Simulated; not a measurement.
# B4Te8La2, RPBE: a self-consistent calculation at fixed positions

Program: an electronic-structure code (development build), plane waves with its own PAW datasets. The cell is a known structure type with other elements put in, at an estimated volume. It was generated, and needn't be a real material.

## Input

Lengths are in Å, energies in eV and positions fractional. Keys for the starting density, mixing and convergence are left out.

```yaml
crystal:
  lattice:
    - [3.20471, 5.52551, 0.0]
    - [3.20471, -5.52551, 0.0]
    - [0.0, 0.0, -11.063383]
  atoms:
    - { symbol: B, position: [0.2411, 0.7565, 0.0] }
    - { symbol: B, position: [0.7589, 0.2435, 0.0] }
    - { symbol: B, position: [0.7565, 0.2411, 0.5] }
    - { symbol: B, position: [0.2435, 0.7589, 0.5] }
    - { symbol: Te, position: [0.5, 0.0, 0.6739] }
    - { symbol: Te, position: [0.0, 0.5, 0.8261] }
    - { symbol: Te, position: [0.5, 0.0, 0.3261] }
    - { symbol: Te, position: [0.0, 0.5, 0.1739] }
    - { symbol: Te, position: [0.6637, 0.8171, 0.0] }
    - { symbol: Te, position: [0.3363, 0.1829, 0.0] }
    - { symbol: Te, position: [0.8171, 0.6637, 0.5] }
    - { symbol: Te, position: [0.1829, 0.3363, 0.5] }
    - { symbol: La, position: [0.5, 0.5, 0.75] }
    - { symbol: La, position: [0.5, 0.5, 0.25] }
kpoints:
  mp_grid: { grid: [3, 3, 2], shift: [0.0, 0.0, 0.5] }
magnetization:
  spin_polarized: false
scf:
  occupations: { method: gaussian, width: 0.0767 }
  lower_state_search: "off"
hamiltonian:
  pseudopotentials: { kind: paw }
  xc: rpbe
basis:
  ecutwfc: 420
```

## Result

- Free energy: -69059.8550 eV per cell, -4932.8468 eV per atom (its zero depends on the PAW datasets)
- Energy extrapolated to zero smearing: -69059.8392 eV per cell
- Valence electrons: 162
- k-points at the start of the run: 4
- Spin: not polarised

Electrons near each atom are the smooth valence density's integral over a sphere (radii in Å: B 1.15, Te 1.40, La 1.40). The spheres may overlap, only waves up to 11 Å⁻¹ are summed, and the values aren't ionic charges.

| Atom | Electrons |
|---|---|
| B 1 | 2.33 |
| B 2 | 2.33 |
| B 3 | 2.33 |
| B 4 | 2.33 |
| Te 5 | 14.10 |
| Te 6 | 14.10 |
| Te 7 | 14.10 |
| Te 8 | 14.10 |
| Te 9 | 14.11 |
| Te 10 | 14.11 |
| Te 11 | 14.11 |
| Te 12 | 14.11 |
| La 13 | 8.18 |
| La 14 | 8.18 |

Long-wave Fourier components of the smooth valence density, as its integral over the cell times exp(-iG·r), in electrons:

| h k l | d, Å | Re | Im |
|---|---|---|---|
| 0 1 0 | 5.544 | -17.9 | 0.00 |
| 1 0 0 | 5.544 | -17.9 | 0.00 |
| 0 0 2 | 5.532 | 16.6 | 0.00 |
| 1 -1 0 | 5.526 | -16.8 | 0.00 |
| 0 1 1 | 4.957 | 0.07 | 0.00 |
| 0 1 -1 | 4.957 | 0.07 | 0.00 |
| 1 0 1 | 4.957 | -0.07 | 0.00 |
| 1 0 -1 | 4.957 | -0.07 | 0.00 |
| 0 1 2 | 3.916 | 9.38 | 0.00 |
| 0 1 -2 | 3.916 | 9.38 | 0.00 |
| 1 0 2 | 3.916 | 9.38 | 0.00 |
| 1 0 -2 | 3.916 | 9.38 | 0.00 |
| 1 -1 2 | 3.909 | 33.6 | 0.00 |
| 1 -1 -2 | 3.909 | 33.6 | 0.00 |

This state isn't known to be the ground state.
